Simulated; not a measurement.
# Tm4Pb2Ni4, r2SCAN: a self-consistent calculation at fixed positions

Program: an electronic-structure code (development build), plane waves with its own PAW datasets. The cell is a known structure type with other elements put in, at an estimated volume. It was generated, and needn't be a real material.

## Input

Lengths are in Å, energies in eV and positions fractional. Keys for the starting density, mixing and convergence are left out.

```yaml
crystal:
  lattice:
    - [7.438851, 0.0, 0.0]
    - [0.0, 7.438851, 0.0]
    - [0.0, 0.0, 3.467298]
  atoms:
    - { symbol: Tm, position: [0.1716, 0.6716, 0.5] }
    - { symbol: Tm, position: [0.3284, 0.1716, 0.5] }
    - { symbol: Tm, position: [0.8284, 0.3284, 0.5] }
    - { symbol: Tm, position: [0.6716, 0.8284, 0.5] }
    - { symbol: Pb, position: [0.0, 0.0, 0.0] }
    - { symbol: Pb, position: [0.5, 0.5, 0.0] }
    - { symbol: Ni, position: [0.3706, 0.8706, 0.0] }
    - { symbol: Ni, position: [0.1294, 0.3706, 0.0] }
    - { symbol: Ni, position: [0.6294, 0.1294, 0.0] }
    - { symbol: Ni, position: [0.8706, 0.6294, 0.0] }
kpoints:
  mp_grid: { grid: [3, 3, 5], shift: [0.0, 0.0, 0.0] }
magnetization:
  spin_polarized: false
scf:
  occupations: { method: fermi_dirac }
hamiltonian:
  pseudopotentials: { kind: paw }
  xc: r2scan
basis:
  ecutwfc: 500
```

## Result

- Free energy: -98914.1007 eV per cell, -9891.4101 eV per atom (its zero depends on the PAW datasets)
- Energy extrapolated to zero smearing: -98913.4693 eV per cell
- Valence electrons: 192
- k-points at the start of the run: 23 (the crystal's symmetry wasn't imposed)
- Spin: not polarised

Electrons near each atom are the smooth valence density's integral over a sphere (radii in Å: Tm 1.40, Pb 1.40, Ni 1.38). The spheres may overlap, only waves up to 11 Å⁻¹ are summed, and the values aren't ionic charges.

| Atom | Electrons |
|---|---|
| Tm 1 | 20.96 |
| Tm 2 | 20.96 |
| Tm 3 | 20.96 |
| Tm 4 | 20.96 |
| Pb 5 | 12.21 |
| Pb 6 | 12.20 |
| Ni 7 | 17.61 |
| Ni 8 | 17.61 |
| Ni 9 | 17.61 |
| Ni 10 | 17.61 |

Long-wave Fourier components of the smooth valence density, as the integral over the cell of the density times exp(-iG·r), in electrons:

| h k l | d, Å | Re | Im |
|---|---|---|---|
| 1 1 0 | 5.260 | -26.4 | 0.00 |
| 1 -1 0 | 5.260 | -26.4 | 0.00 |
| 0 2 0 | 3.719 | -24.0 | 0.00 |
| 2 0 0 | 3.719 | -24.0 | 0.00 |
| 0 0 1 | 3.467 | 7.57 | 0.00 |
| 1 2 0 | 3.327 | -7.44 | 0.00 |
| 1 -2 0 | 3.327 | 7.45 | 0.00 |
| 2 1 0 | 3.327 | 7.45 | 0.00 |
| 2 -1 0 | 3.327 | -7.44 | 0.00 |
| 1 1 1 | 2.895 | 2.92 | 0.00 |
| 1 1 -1 | 2.895 | 2.92 | 0.00 |
| 1 -1 1 | 2.895 | 2.92 | 0.00 |
| 1 -1 -1 | 2.895 | 2.92 | 0.00 |
| 2 2 0 | 2.630 | 30.8 | 0.00 |

This state isn't known to be the ground state. Spin polarisation was switched off, and a magnetic state may lie much lower.
